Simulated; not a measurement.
# S6Hf4, Hartree-Fock: a self-consistent calculation at fixed positions

Program: an electronic-structure code (development build), plane waves with its own PAW datasets. The cell is a known structure type with other elements put in, at an estimated volume. It was generated, and needn't be a real material.

## Input

Lengths are in Å, energies in eV and positions fractional. Keys for the starting density, mixing and convergence are left out.

```yaml
crystal:
  lattice:
    - [3.141045, -5.93616, 0.0]
    - [0.0, 3.799097, -5.538137]
    - [4.038758, 5.93616, 0.0]
  atoms:
    - { symbol: S, position: [0.55, 0.75, 0.75] }
    - { symbol: S, position: [0.25, 0.05, 0.75] }
    - { symbol: S, position: [0.95, 0.45, 0.75] }
    - { symbol: S, position: [0.45, 0.25, 0.25] }
    - { symbol: S, position: [0.75, 0.95, 0.25] }
    - { symbol: S, position: [0.05, 0.55, 0.25] }
    - { symbol: Hf, position: [0.35, 0.65, 0.05] }
    - { symbol: Hf, position: [0.15, 0.85, 0.45] }
    - { symbol: Hf, position: [0.65, 0.35, 0.95] }
    - { symbol: Hf, position: [0.85, 0.15, 0.55] }
kpoints:
  mp_grid: { grid: [2, 2, 2], shift: [0, 0, 0] }
magnetization:
  spin_polarized: false
scf:
  occupations: { method: gaussian, width: 0.0825 }
hamiltonian:
  pseudopotentials: { kind: paw }
  xc: hf
basis:
  ecutwfc: 420
```

## Result

The hybrid ran on the mesh above. Its free energy and density were then corrected to a 3×3×3 mesh, by adding the change that a PBE run showed between the two meshes.

- Free energy: -67728.6255 eV per cell, -6772.8626 eV per atom (its zero depends on the PAW datasets)
- Valence electrons: 140
- k-points at the start of the run: 4
- Spin: not polarised

Electrons near each atom are the smooth valence density's integral over a sphere (radii in Å: S 1.32, Hf 1.40). The spheres may overlap, only waves up to 11 Å⁻¹ are summed, and the values aren't ionic charges.

| Atom | Electrons |
|---|---|
| S 1 | 5.54 |
| S 2 | 5.54 |
| S 3 | 5.54 |
| S 4 | 5.54 |
| S 5 | 5.54 |
| S 6 | 5.54 |
| Hf 7 | 23.52 |
| Hf 8 | 23.52 |
| Hf 9 | 23.52 |
| Hf 10 | 23.52 |

Long-wave Fourier components of the smooth valence density, as its integral over the cell times exp(-iG·r), in electrons:

| h k l | d, Å | Re | Im |
|---|---|---|---|
| 0 1 1 | 4.895 | -30.1 | 0.00 |
| 1 0 -1 | 4.895 | -30.1 | 0.00 |
| 1 -1 0 | 4.895 | -30.1 | 0.00 |
| 0 1 -1 | 3.575 | -58.4 | 0.00 |
| 1 0 1 | 3.575 | -58.4 | 0.00 |
| 1 -1 -2 | 3.575 | -58.4 | 0.00 |
| 1 1 0 | 3.358 | 64.6 | 0.00 |
| 1 -2 -1 | 3.358 | 64.6 | 0.00 |
| 2 -1 -1 | 3.358 | 64.6 | 0.00 |
| 0 0 2 | 3.021 | 39.4 | 0.00 |
| 1 1 1 | 2.935 | 12.9 | 0.00 |
| 1 1 -1 | 2.935 | -12.9 | 0.00 |
| 1 -2 0 | 2.935 | 12.9 | 0.00 |
| 1 -2 -2 | 2.935 | -12.9 | 0.00 |

This state isn't known to be the ground state.
